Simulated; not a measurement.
# Co2V6, BLYP: a self-consistent calculation at fixed positions

Program: an electronic-structure code (development build), plane waves with its own PAW datasets. The cell is a known structure type with other elements put in, at an estimated volume. It was generated, and needn't be a real material.

## Input

Lengths are in Å, energies in eV and positions fractional. Keys for the starting density, mixing and convergence are left out.

```yaml
crystal:
  lattice:
    - [4.729623, 0.0, 0.0]
    - [0.0, 4.729623, 0.0]
    - [0.0, 0.0, 4.729623]
  atoms:
    - { symbol: Co, position: [0.0, 0.0, 0.0] }
    - { symbol: Co, position: [0.5, 0.5, 0.5] }
    - { symbol: V, position: [0.25, 0.0, 0.5] }
    - { symbol: V, position: [0.5, 0.75, 0.0] }
    - { symbol: V, position: [0.75, 0.0, 0.5] }
    - { symbol: V, position: [0.5, 0.25, 0.0] }
    - { symbol: V, position: [0.0, 0.5, 0.75] }
    - { symbol: V, position: [0.0, 0.5, 0.25] }
kpoints:
  mp_grid: { grid: [4, 4, 4], shift: [0.0, 0.0, 0.0] }
magnetization:
  spin_polarized: false
scf:
  occupations: { method: methfessel_paxton, width: 0.0658 }
  lower_state_search: "off"
hamiltonian:
  pseudopotentials: { kind: paw }
  xc: blyp
basis:
  ecutwfc: 420
```

## Result

- Free energy: -27783.6700 eV per cell, -3472.9588 eV per atom (its zero depends on the PAW datasets)
- Energy extrapolated to zero smearing: -27783.6716 eV per cell
- Valence electrons: 112
- k-points at the start of the run: 10
- Spin: not polarised

Electrons near each atom are the smooth valence density's integral over a sphere (radii in Å: Co 1.39, V 1.40). The spheres may overlap, only waves up to 11 Å⁻¹ are summed, and the values aren't ionic charges.

| Atom | Electrons |
|---|---|
| Co 1 | 16.98 |
| Co 2 | 16.98 |
| V 3 | 12.50 |
| V 4 | 12.50 |
| V 5 | 12.50 |
| V 6 | 12.50 |
| V 7 | 12.50 |
| V 8 | 12.50 |

Long-wave Fourier components of the smooth valence density, as its integral over the cell times exp(-iG·r), in electrons:

| h k l | d, Å | Re | Im |
|---|---|---|---|
| 0 1 1 | 3.344 | 8.57 | 0.00 |
| 0 1 -1 | 3.344 | 8.57 | 0.00 |
| 1 0 1 | 3.344 | 8.57 | 0.00 |
| 1 0 -1 | 3.344 | 8.57 | 0.00 |
| 1 1 0 | 3.344 | 8.57 | 0.00 |
| 1 -1 0 | 3.344 | 8.57 | 0.00 |
| 0 0 2 | 2.365 | 35.6 | 0.00 |
| 0 2 0 | 2.365 | 35.6 | 0.00 |
| 2 0 0 | 2.365 | 35.6 | 0.00 |
| 0 1 2 | 2.115 | 24.2 | 0.00 |
| 0 1 -2 | 2.115 | 24.2 | 0.00 |
| 0 2 1 | 2.115 | -24.2 | 0.00 |
| 0 2 -1 | 2.115 | -24.2 | 0.00 |
| 1 0 2 | 2.115 | -24.2 | 0.00 |

This state isn't known to be the ground state.
